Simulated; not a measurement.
# Rb2MnN6, r2SCAN: a self-consistent calculation at fixed positions

Program: an electronic-structure code (development build), plane waves with its own PAW datasets. The cell is a known structure type with other elements put in, at an estimated volume. It was generated, and needn't be a real material.

## Input

Lengths are in Å, energies in eV and positions fractional. Keys for the starting density, mixing and convergence are left out.

```yaml
crystal:
  lattice:
    - [0.0, 4.071583, 4.071583]
    - [4.071583, 0.0, 4.071583]
    - [4.071583, 4.071583, 0.0]
  atoms:
    - { symbol: Rb, position: [0.25, 0.25, 0.25] }
    - { symbol: Rb, position: [0.75, 0.75, 0.75] }
    - { symbol: Mn, position: [0.0, 0.0, 0.0] }
    - { symbol: "N", position: [0.795, 0.205, 0.205] }
    - { symbol: "N", position: [0.205, 0.795, 0.205] }
    - { symbol: "N", position: [0.205, 0.795, 0.795] }
    - { symbol: "N", position: [0.795, 0.205, 0.795] }
    - { symbol: "N", position: [0.205, 0.205, 0.795] }
    - { symbol: "N", position: [0.795, 0.795, 0.205] }
kpoints:
  mp_grid: { grid: [4, 4, 4], shift: [0.0, 0.0, 0.0] }
magnetization:
  spin_polarized: false
scf:
  occupations: { method: fermi_dirac }
  lower_state_search: "off"
hamiltonian:
  pseudopotentials: { kind: paw }
  xc: r2scan
basis:
  ecutwfc: 500
```

## Result

- Free energy: -12750.0540 eV per cell, -1416.6727 eV per atom (its zero depends on the PAW datasets)
- Energy extrapolated to zero smearing: -12749.9604 eV per cell
- Valence electrons: 63
- k-points at the start of the run: 8
- Spin: not polarised

Electrons near each atom are the smooth valence density's integral over a sphere (radii in Å: Rb 1.40, Mn 1.40, N 1.02). The spheres may overlap, only waves up to 11 Å⁻¹ are summed, and the values aren't ionic charges.

| Atom | Electrons |
|---|---|
| Rb 1 | 7.53 |
| Rb 2 | 7.53 |
| Mn 3 | 19.35 |
| N 4 | 4.67 |
| N 5 | 4.67 |
| N 6 | 4.67 |
| N 7 | 4.67 |
| N 8 | 4.67 |
| N 9 | 4.67 |

Long-wave Fourier components of the smooth valence density, as its integral over the cell times exp(-iG·r), in electrons:

| h k l | d, Å | Re | Im |
|---|---|---|---|
| 0 0 1 | 4.702 | 19.5 | 0.00 |
| 0 1 0 | 4.702 | 19.5 | 0.00 |
| 1 0 0 | 4.702 | 19.5 | 0.00 |
| 1 1 1 | 4.702 | 19.5 | 0.00 |
| 0 1 1 | 4.072 | 9.87 | 0.00 |
| 1 0 1 | 4.072 | 9.87 | 0.00 |
| 1 1 0 | 4.072 | 9.87 | 0.00 |
| 0 1 -1 | 2.879 | 13.5 | 0.00 |
| 1 0 -1 | 2.879 | 13.5 | 0.00 |
| 1 1 2 | 2.879 | 13.5 | 0.00 |
| 1 2 1 | 2.879 | 13.5 | 0.00 |
| 1 -1 0 | 2.879 | 13.5 | 0.00 |
| 2 1 1 | 2.879 | 13.5 | 0.00 |
| 0 1 2 | 2.455 | 7.87 | 0.00 |

This state isn't known to be the ground state.
